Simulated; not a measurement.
# Mn2O6Y2, r2SCAN: a self-consistent calculation at fixed positions

Program: an electronic-structure code (development build), plane waves with its own PAW datasets. The cell is a known structure type with other elements put in, at an estimated volume. It was generated, and needn't be a real material.

## Input

Lengths are in Å, energies in eV and positions fractional. Keys for the starting density, mixing and convergence are left out.

```yaml
crystal:
  lattice:
    - [0.0, 3.98221399, 3.98221399]
    - [3.98221399, 0.0, 3.98221399]
    - [3.98221399, 3.98221399, 0.0]
  atoms:
    - { symbol: Mn, position: [0.0, 0.0, 0.0], spin: 4.0 }
    - { symbol: Mn, position: [0.5, 0.5, 0.5], spin: 4.0 }
    - { symbol: O, position: [0.75, 0.25, 0.25] }
    - { symbol: O, position: [0.25, 0.75, 0.75] }
    - { symbol: O, position: [0.25, 0.75, 0.25] }
    - { symbol: O, position: [0.75, 0.25, 0.75] }
    - { symbol: O, position: [0.25, 0.25, 0.75] }
    - { symbol: O, position: [0.75, 0.75, 0.25] }
    - { symbol: "Y", position: [0.25, 0.25, 0.25] }
    - { symbol: "Y", position: [0.75, 0.75, 0.75] }
kpoints:
  mp_grid: { grid: [4, 4, 4], shift: [0.0, 0.0, 0.0] }
magnetization:
  spin_polarized: true
scf:
  occupations: { method: gaussian, width: 0.071 }
hamiltonian:
  pseudopotentials: { kind: paw }
  xc: r2scan
basis:
  ecutwfc: 500
```

## Result

- Free energy: -18949.8761 eV per cell, -1894.9876 eV per atom (its zero depends on the PAW datasets)
- Energy extrapolated to zero smearing: -18949.8697 eV per cell
- Valence electrons: 88
- k-points at the start of the run: 8
- Spin: collinear
- Total spin moment of the cell: about 8.0 μB

Electrons near each atom are the smooth valence density's integral over a sphere (radii in Å: Mn 1.40, O 0.95, Y 1.40). The spheres may overlap, only waves up to 11 Å⁻¹ are summed, and the values aren't ionic charges. The spin moments are the program's own, from other spheres that don't overlap.

| Atom | Electrons | Spin moment, μB |
|---|---|---|
| Mn 1 | 15.06 | 3.42 |
| Mn 2 | 15.06 | 3.42 |
| O 3 | 5.69 | 0.03 |
| O 4 | 5.69 | 0.03 |
| O 5 | 5.69 | 0.03 |
| O 6 | 5.69 | 0.03 |
| O 7 | 5.69 | 0.03 |
| O 8 | 5.69 | 0.03 |
| Y 9 | 8.44 | 0.01 |
| Y 10 | 8.44 | 0.01 |

Long-wave Fourier components of the smooth valence density, as the integral over the cell of the density times exp(-iG·r), in electrons:

| h k l | d, Å | Re | Im |
|---|---|---|---|
| 0 1 1 | 3.982 | 20.6 | 0.00 |
| 1 0 1 | 3.982 | 20.6 | 0.00 |
| 1 1 0 | 3.982 | 20.6 | 0.00 |
| 0 1 -1 | 2.816 | 20.5 | 0.00 |
| 1 0 -1 | 2.816 | 20.5 | 0.00 |
| 1 1 2 | 2.816 | 20.5 | 0.00 |
| 1 2 1 | 2.816 | 20.5 | 0.00 |
| 1 -1 0 | 2.816 | 20.5 | 0.00 |
| 2 1 1 | 2.816 | 20.5 | 0.00 |
| 0 0 2 | 2.299 | -11.9 | 0.00 |
| 0 2 0 | 2.299 | -11.9 | 0.00 |
| 2 0 0 | 2.299 | -11.9 | 0.00 |
| 2 2 2 | 2.299 | -11.9 | 0.00 |
| 0 2 2 | 1.991 | 38.5 | 0.00 |

This state isn't known to be the ground state.
